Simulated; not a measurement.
# Cr2O2Br2, PBE0: a self-consistent calculation at fixed positions

Program: an electronic-structure code (development build), plane waves with its own PAW datasets. The cell is a known structure type with other elements put in, at an estimated volume. It was generated, and needn't be a real material.

## Input

Lengths are in Å, energies in eV and positions fractional. Keys for the starting density, mixing and convergence are left out.

```yaml
crystal:
  lattice:
    - [3.741983, 0.0, 0.0]
    - [0.0, 3.445549, 0.0]
    - [0.0, 0.0, 8.427613]
  atoms:
    - { symbol: Cr, position: [0.25, 0.75, 0.1108], spin: 3.0 }
    - { symbol: Cr, position: [0.75, 0.25, 0.8892], spin: 3.0 }
    - { symbol: O, position: [0.25, 0.25, 0.945] }
    - { symbol: O, position: [0.75, 0.75, 0.055] }
    - { symbol: Br, position: [0.25, 0.25, 0.328] }
    - { symbol: Br, position: [0.75, 0.75, 0.672] }
kpoints:
  mp_grid: { grid: [3, 3, 1], shift: [0, 0, 0] }
magnetization:
  spin_polarized: true
scf:
  occupations: { method: gaussian, width: 0.0261 }
hamiltonian:
  pseudopotentials: { kind: paw }
  xc: pbe0
basis:
  ecutwfc: 420
```

## Result

The hybrid ran on the mesh above. Its free energy and density were then corrected to a 5×5×2 mesh, by adding the change that a PBE run showed between the two meshes.

- Free energy: -13463.0987 eV per cell, -2243.8498 eV per atom (its zero depends on the PAW datasets)
- Valence electrons: 54
- k-points at the start of the run: 4
- Spin: collinear
- Total spin moment of the cell: about 6.0 μB

Electrons near each atom are the smooth valence density's integral over a sphere (radii in Å: Cr 1.40, O 0.95, Br 1.40). The spheres may overlap, only waves up to 11 Å⁻¹ are summed, and the values aren't ionic charges. The spin moments are the program's own, from other spheres that don't overlap.

| Atom | Electrons | Spin moment, μB |
|---|---|---|
| Cr 1 | 13.49 | 2.46 |
| Cr 2 | 13.49 | 2.46 |
| O 3 | 5.76 | 0.00 |
| O 4 | 5.76 | 0.00 |
| Br 5 | 6.13 | -0.05 |
| Br 6 | 6.13 | -0.05 |

Long-wave Fourier components of the smooth valence density, as its integral over the cell times exp(-iG·r), in electrons:

| h k l | d, Å | Re | Im |
|---|---|---|---|
| 0 0 1 | 8.428 | 25.1 | 0.00 |
| 0 0 2 | 4.214 | 6.85 | 0.00 |
| 1 0 1 | 3.420 | -15.6 | 0.00 |
| 1 0 -1 | 3.420 | 15.6 | 0.00 |
| 0 1 1 | 3.189 | 9.77 | 0.00 |
| 0 1 -1 | 3.189 | -9.77 | 0.00 |
| 0 0 3 | 2.809 | 0.60 | 0.00 |
| 1 0 2 | 2.798 | -7.89 | 0.00 |
| 1 0 -2 | 2.798 | 7.89 | 0.00 |
| 0 1 2 | 2.667 | 25.8 | 0.00 |
| 0 1 -2 | 2.667 | -25.8 | 0.00 |
| 1 1 0 | 2.535 | 4.60 | 0.00 |
| 1 -1 0 | 2.535 | -4.60 | 0.00 |
| 1 1 1 | 2.427 | 6.54 | 0.00 |

This state isn't known to be the ground state. A hybrid can settle in a wrong state on a partly filled d or f shell, so these values are doubtful.
